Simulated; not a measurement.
# Cd4Te4, r2SCAN: a self-consistent calculation at fixed positions

Program: an electronic-structure code (development build), plane waves with its own PAW datasets. The cell is a crystal's, with a point defect. It was generated, and needn't be a real material.

## Input

Lengths are in Å, energies in eV and positions fractional. Keys for the starting density, mixing and convergence are left out.

```yaml
crystal:
  lattice:
    - [-6.413955, -0.07056, 0.100819]
    - [-0.100819, -0.045193, 6.401113]
    - [3.227128, 6.224454, 3.104954]
  atoms:
    - { symbol: Cd, position: [0.015566, 0.990538, 0.999298] }
    - { symbol: Cd, position: [0.485206, 0.535881, 0.97487] }
    - { symbol: Te, position: [0.774477, 0.753109, 0.50435] }
    - { symbol: Cd, position: [0.225975, 0.25432, 0.493394] }
    - { symbol: Te, position: [0.757221, 0.258856, 0.500362] }
    - { symbol: Cd, position: [0.238361, 0.767676, 0.50256] }
    - { symbol: Te, position: [0.008164, 0.492185, 0.995011] }
    - { symbol: Te, position: [0.496946, 0.986175, 0.997734] }
kpoints:
  mp_grid: { grid: [3, 3, 3], shift: [0.0, 0.0, 0.0] }
magnetization:
  spin_polarized: false
scf:
  occupations: { method: tetrahedron }
  lower_state_search: "off"
hamiltonian:
  pseudopotentials: { kind: paw }
  xc: r2scan
basis:
  ecutwfc: 500
```

## Result

- Free energy: -61052.4116 eV per cell, -7631.5515 eV per atom (its zero depends on the PAW datasets)
- Valence electrons: 144
- k-points at the start of the run: 14
- Spin: not polarised

Electrons near each atom are the smooth valence density's integral over a sphere (radii in Å: Cd 1.40, Te 1.40). The spheres may overlap, only waves up to 11 Å⁻¹ are summed, and the values aren't ionic charges.

| Atom | Electrons |
|---|---|
| Cd 1 | 18.54 |
| Cd 2 | 18.57 |
| Te 3 | 13.96 |
| Cd 4 | 18.59 |
| Te 5 | 14.02 |
| Cd 6 | 18.66 |
| Te 7 | 14.03 |
| Te 8 | 14.04 |

Long-wave Fourier components of the smooth valence density, as its integral over the cell times exp(-iG·r), in electrons:

| h k l | d, Å | Re | Im |
|---|---|---|---|
| 0 0 1 | 6.210 | -0.15 | 3.49 |
| 1 0 -1 | 5.748 | -5.86 | 6.35 |
| 0 1 0 | 5.720 | 1.38 | 5.38 |
| 0 1 1 | 5.656 | -2.36 | 2.74 |
| 1 0 0 | 5.646 | 6.51 | -12.5 |
| 1 1 0 | 4.601 | 8.44 | -5.93 |
| 1 -1 -1 | 4.460 | 7.94 | 5.08 |
| 1 1 -1 | 3.743 | 7.43 | -4.58 |
| 1 1 1 | 3.652 | 7.89 | 0.53 |
| 1 -1 -2 | 3.632 | 8.39 | -2.46 |
| 1 -1 0 | 3.613 | 7.25 | 2.54 |
| 1 0 -2 | 3.513 | 4.27 | -7.63 |
| 0 1 -1 | 3.498 | 1.27 | 6.93 |
| 0 1 2 | 3.454 | 3.11 | -0.41 |

This state isn't known to be the ground state.
